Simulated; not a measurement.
# Ru2Si2Sm2, r2SCAN: a self-consistent calculation at fixed positions

Program: an electronic-structure code (development build), plane waves with its own PAW datasets. The cell is a known structure type with other elements put in, at an estimated volume. It was generated, and needn't be a real material.

## Input

Lengths are in Å, energies in eV and positions fractional. Keys for the starting density, mixing and convergence are left out.

```yaml
crystal:
  lattice:
    - [4.22991, 0.0, 0.0]
    - [0.0, 4.22991, 0.0]
    - [0.0, 0.0, 6.675818]
  atoms:
    - { symbol: Ru, position: [0.75, 0.25, 0.0] }
    - { symbol: Ru, position: [0.25, 0.75, 0.0] }
    - { symbol: Si, position: [0.25, 0.25, 0.175] }
    - { symbol: Si, position: [0.75, 0.75, 0.825] }
    - { symbol: Sm, position: [0.25, 0.25, 0.679] }
    - { symbol: Sm, position: [0.75, 0.75, 0.321] }
kpoints:
  mp_grid: { grid: [4, 4, 3], shift: [0.0, 0.0, 0.5] }
magnetization:
  spin_polarized: false
scf:
  occupations: { method: fermi_dirac }
  lower_state_search: standard
hamiltonian:
  pseudopotentials: { kind: paw }
  xc: r2scan
basis:
  ecutwfc: 500
```

## Result

- Free energy: -29570.7079 eV per cell, -4928.4513 eV per atom (its zero depends on the PAW datasets)
- Energy extrapolated to zero smearing: -29570.5301 eV per cell
- Valence electrons: 72
- k-points at the start of the run: 26 (the crystal's symmetry wasn't imposed)
- Spin: not polarised

Electrons near each atom are the smooth valence density's integral over a sphere (radii in Å: Ru 1.40, Si 1.40, Sm 1.40). The spheres may overlap, only waves up to 11 Å⁻¹ are summed, and the values aren't ionic charges.

| Atom | Electrons |
|---|---|
| Ru 1 | 15.49 |
| Ru 2 | 15.50 |
| Si 3 | 3.82 |
| Si 4 | 3.82 |
| Sm 5 | 13.75 |
| Sm 6 | 13.75 |

Long-wave Fourier components of the smooth valence density, as its integral over the cell times exp(-iG·r), in electrons:

| h k l | d, Å | Re | Im |
|---|---|---|---|
| 0 0 1 | 6.676 | 19.8 | 0.00 |
| 0 1 1 | 3.573 | 15.2 | 0.01 |
| 0 1 -1 | 3.573 | -15.2 | 0.01 |
| 1 0 1 | 3.573 | 15.2 | -0.01 |
| 1 0 -1 | 3.573 | -15.2 | -0.01 |
| 0 0 2 | 3.338 | 7.24 | 0.00 |
| 1 1 0 | 2.991 | -0.14 | 0.00 |
| 1 -1 0 | 2.991 | 0.14 | 0.00 |
| 1 1 1 | 2.730 | 23.8 | 0.00 |
| 1 1 -1 | 2.730 | 23.8 | 0.00 |
| 1 -1 1 | 2.730 | -23.8 | 0.00 |
| 1 -1 -1 | 2.730 | -23.8 | 0.00 |
| 0 1 2 | 2.620 | -12.7 | 0.00 |
| 0 1 -2 | 2.620 | 12.7 | 0.00 |

This state isn't known to be the ground state.
